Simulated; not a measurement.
# W4B4, PBE: a self-consistent calculation at fixed positions

Program: an electronic-structure code (development build), plane waves with its own PAW datasets. The cell is strained, with displaced atoms. It was generated, and needn't be a real material.

## Input

Lengths are in Å, energies in eV and positions fractional. Keys for the starting density, mixing and convergence are left out.

```yaml
crystal:
  lattice:
    - [0.046392, 2.991017, 0.009958]
    - [3.00901, 0.046392, -0.041505]
    - [1.640491, 1.491642, -8.418687]
  atoms:
    - { symbol: W, position: [0.232641, 0.167717, 0.625923] }
    - { symbol: W, position: [0.987138, 0.468706, 0.093169] }
    - { symbol: W, position: [0.565725, 0.078171, 0.895658] }
    - { symbol: W, position: [0.782788, 0.875334, 0.369252] }
    - { symbol: B, position: [0.352685, 0.335293, 0.289601] }
    - { symbol: B, position: [0.106312, 0.634815, 0.817171] }
    - { symbol: B, position: [0.394288, 0.87792, 0.203234] }
    - { symbol: B, position: [0.666806, 0.615862, 0.729274] }
kpoints:
  mp_grid: { grid: [6, 6, 2], shift: [0.5, 0.5, 0.5] }
magnetization:
  spin_polarized: false
scf:
  occupations: { method: fermi_dirac }
  lower_state_search: "off"
hamiltonian:
  pseudopotentials: { kind: paw }
  xc: pbe
basis:
  ecutwfc: 420
```

## Result

- Free energy: -42161.0718 eV per cell, -5270.1340 eV per atom (its zero depends on the PAW datasets)
- Energy extrapolated to zero smearing: -42161.0301 eV per cell
- Valence electrons: 68
- k-points at the start of the run: 36
- Spin: not polarised

Electrons near each atom are the smooth valence density's integral over a sphere (radii in Å: W 1.40, B 1.15). The spheres may overlap, only waves up to 11 Å⁻¹ are summed, and the values aren't ionic charges.

| Atom | Electrons |
|---|---|
| W 1 | 13.04 |
| W 2 | 13.33 |
| W 3 | 13.64 |
| W 4 | 13.37 |
| B 5 | 4.08 |
| B 6 | 4.11 |
| B 7 | 4.07 |
| B 8 | 4.11 |

Long-wave Fourier components of the smooth valence density, as its integral over the cell times exp(-iG·r), in electrons:

| h k l | d, Å | Re | Im |
|---|---|---|---|
| 0 0 1 | 8.400 | 3.97 | 0.40 |
| 0 0 2 | 4.200 | -1.33 | 1.31 |
| 0 1 1 | 2.974 | 0.70 | 2.38 |
| 1 0 0 | 2.947 | 1.26 | 1.76 |
| 0 1 0 | 2.946 | 6.39 | -4.26 |
| 1 0 1 | 2.940 | 6.18 | -3.87 |
| 0 0 3 | 2.800 | 5.51 | 0.24 |
| 0 1 2 | 2.680 | -7.95 | 8.87 |
| 1 0 -1 | 2.645 | -6.05 | 7.80 |
| 1 0 2 | 2.630 | -11.3 | -8.35 |
| 0 1 -1 | 2.620 | -12.2 | -5.65 |
| 0 1 3 | 2.272 | 10.6 | 8.60 |
| 1 0 -2 | 2.242 | 12.2 | 8.65 |
| 1 0 3 | 2.226 | 7.41 | -9.50 |

This state isn't known to be the ground state.
